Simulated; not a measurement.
# Eu2O2, PBE: a self-consistent calculation at fixed positions

Program: an electronic-structure code (development build), plane waves with its own PAW datasets. The cell is strained, with displaced atoms. It was generated, and needn't be a real material.

## Input

Lengths are in Å, energies in eV and positions fractional. Keys for the starting density, mixing and convergence are left out.

```yaml
crystal:
  lattice:
    - [-2.552516, -0.020438, 2.494348]
    - [2.500736, 0.004767, 2.442568]
    - [0.025205, 5.017509, -0.01567]
  atoms:
    - { symbol: Eu, position: [0.986023, 0.998722, 0.994718] }
    - { symbol: Eu, position: [0.499207, 0.490632, 0.489594] }
    - { symbol: O, position: [0.988001, 0.99963, 0.478773] }
    - { symbol: O, position: [0.507229, 0.516686, 0.999536] }
kpoints:
  mp_grid: { grid: [5, 5, 4], shift: [0.0, 0.5, 0.5] }
magnetization:
  spin_polarized: false
scf:
  occupations: { method: fermi_dirac }
  lower_state_search: "off"
hamiltonian:
  pseudopotentials: { kind: paw }
  xc: pbe
basis:
  ecutwfc: 420
```

## Result

- Free energy: -18661.3459 eV per cell, -4665.3365 eV per atom (its zero depends on the PAW datasets)
- Energy extrapolated to zero smearing: -18660.6473 eV per cell
- Valence electrons: 46
- k-points at the start of the run: 50
- Spin: not polarised

Electrons near each atom are the smooth valence density's integral over a sphere (radii in Å: Eu 1.40, O 0.95). The spheres may overlap, only waves up to 11 Å⁻¹ are summed, and the values aren't ionic charges.

| Atom | Electrons |
|---|---|
| Eu 1 | 14.90 |
| Eu 2 | 14.89 |
| O 3 | 5.63 |
| O 4 | 5.63 |

Long-wave Fourier components of the smooth valence density, as its integral over the cell times exp(-iG·r), in electrons:

| h k l | d, Å | Re | Im |
|---|---|---|---|
| 0 0 1 | 5.017 | 0.07 | -1.15 |
| 1 0 0 | 3.568 | -0.05 | 1.52 |
| 0 1 0 | 3.495 | 0.05 | -0.03 |
| 1 0 -1 | 2.923 | 10.0 | 0.41 |
| 1 0 1 | 2.892 | 9.93 | 1.06 |
| 0 1 1 | 2.871 | 9.82 | 1.39 |
| 0 1 -1 | 2.864 | 9.87 | 0.74 |
| 1 -1 0 | 2.526 | 24.1 | 0.74 |
| 0 0 2 | 2.509 | 23.8 | 2.64 |
| 1 1 0 | 2.468 | 23.4 | 0.97 |
| 1 -1 -1 | 2.265 | 0.04 | 1.58 |
| 1 -1 1 | 2.247 | 0.02 | 0.21 |
| 1 1 -1 | 2.220 | -0.05 | 0.10 |
| 1 1 1 | 2.209 | 0.04 | -1.23 |

This state isn't known to be the ground state.
